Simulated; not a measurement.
# ZrRb2Cl6, PBE: a self-consistent calculation at fixed positions

Program: an electronic-structure code (development build), plane waves with its own PAW datasets. The cell is strained, with displaced atoms. It was generated, and needn't be a real material.

## Input

Lengths are in Å, energies in eV and positions fractional. Keys for the starting density, mixing and convergence are left out.

```yaml
crystal:
  lattice:
    - [0.081692, 5.246878, 5.036677]
    - [5.22863, 0.135094, 4.983274]
    - [5.208368, 5.173213, 0.155356]
  atoms:
    - { symbol: Zr, position: [0.009466, 0.004838, 0.012113] }
    - { symbol: Rb, position: [0.209984, 0.220857, 0.298075] }
    - { symbol: Rb, position: [0.719534, 0.793458, 0.800432] }
    - { symbol: Cl, position: [0.751315, 0.249087, 0.236513] }
    - { symbol: Cl, position: [0.269686, 0.751795, 0.211077] }
    - { symbol: Cl, position: [0.200276, 0.762564, 0.799253] }
    - { symbol: Cl, position: [0.759849, 0.216232, 0.802747] }
    - { symbol: Cl, position: [0.234112, 0.224887, 0.771201] }
    - { symbol: Cl, position: [0.750958, 0.765093, 0.259121] }
kpoints:
  mp_grid: { grid: [3, 3, 3], shift: [0.0, 0.0, 0.5] }
magnetization:
  spin_polarized: false
scf:
  occupations: { method: fermi_dirac }
  lower_state_search: "off"
hamiltonian:
  pseudopotentials: { kind: paw }
  xc: pbe
basis:
  ecutwfc: 420
```

## Result

- Free energy: -17212.1523 eV per cell, -1912.4614 eV per atom (its zero depends on the PAW datasets)
- Energy extrapolated to zero smearing: -17212.1523 eV per cell
- Valence electrons: 72
- k-points at the start of the run: 14
- Spin: not polarised

Electrons near each atom are the smooth valence density's integral over a sphere (radii in Å: Zr 1.40, Rb 1.40, Cl 1.28). The spheres may overlap, only waves up to 11 Å⁻¹ are summed, and the values aren't ionic charges.

| Atom | Electrons |
|---|---|
| Zr 1 | 10.41 |
| Rb 2 | 7.44 |
| Rb 3 | 7.45 |
| Cl 4 | 6.27 |
| Cl 5 | 6.30 |
| Cl 6 | 6.30 |
| Cl 7 | 6.31 |
| Cl 8 | 6.38 |
| Cl 9 | 6.27 |

Long-wave Fourier components of the smooth valence density, as the integral over the cell of the density times exp(-iG·r), in electrons:

| h k l | d, Å | Re | Im |
|---|---|---|---|
| 1 1 1 | 6.011 | 10.1 | -1.04 |
| 1 0 0 | 5.885 | 12.0 | 0.01 |
| 0 1 0 | 5.800 | 15.9 | -0.17 |
| 0 0 1 | 5.766 | 15.6 | -1.23 |
| 0 1 1 | 5.177 | 8.37 | 5.06 |
| 1 0 1 | 5.139 | 7.50 | 1.33 |
| 1 1 0 | 4.928 | 7.49 | -2.50 |
| 1 1 2 | 3.668 | 8.11 | -5.41 |
| 2 1 1 | 3.633 | 7.93 | 1.51 |
| 1 -1 0 | 3.627 | 8.35 | 2.66 |
| 1 2 1 | 3.605 | 7.28 | -2.24 |
| 1 0 -1 | 3.535 | 7.42 | 1.42 |
| 0 1 -1 | 3.486 | 8.46 | 1.26 |
| 1 2 2 | 3.145 | 11.4 | -3.38 |

This state isn't known to be the ground state.
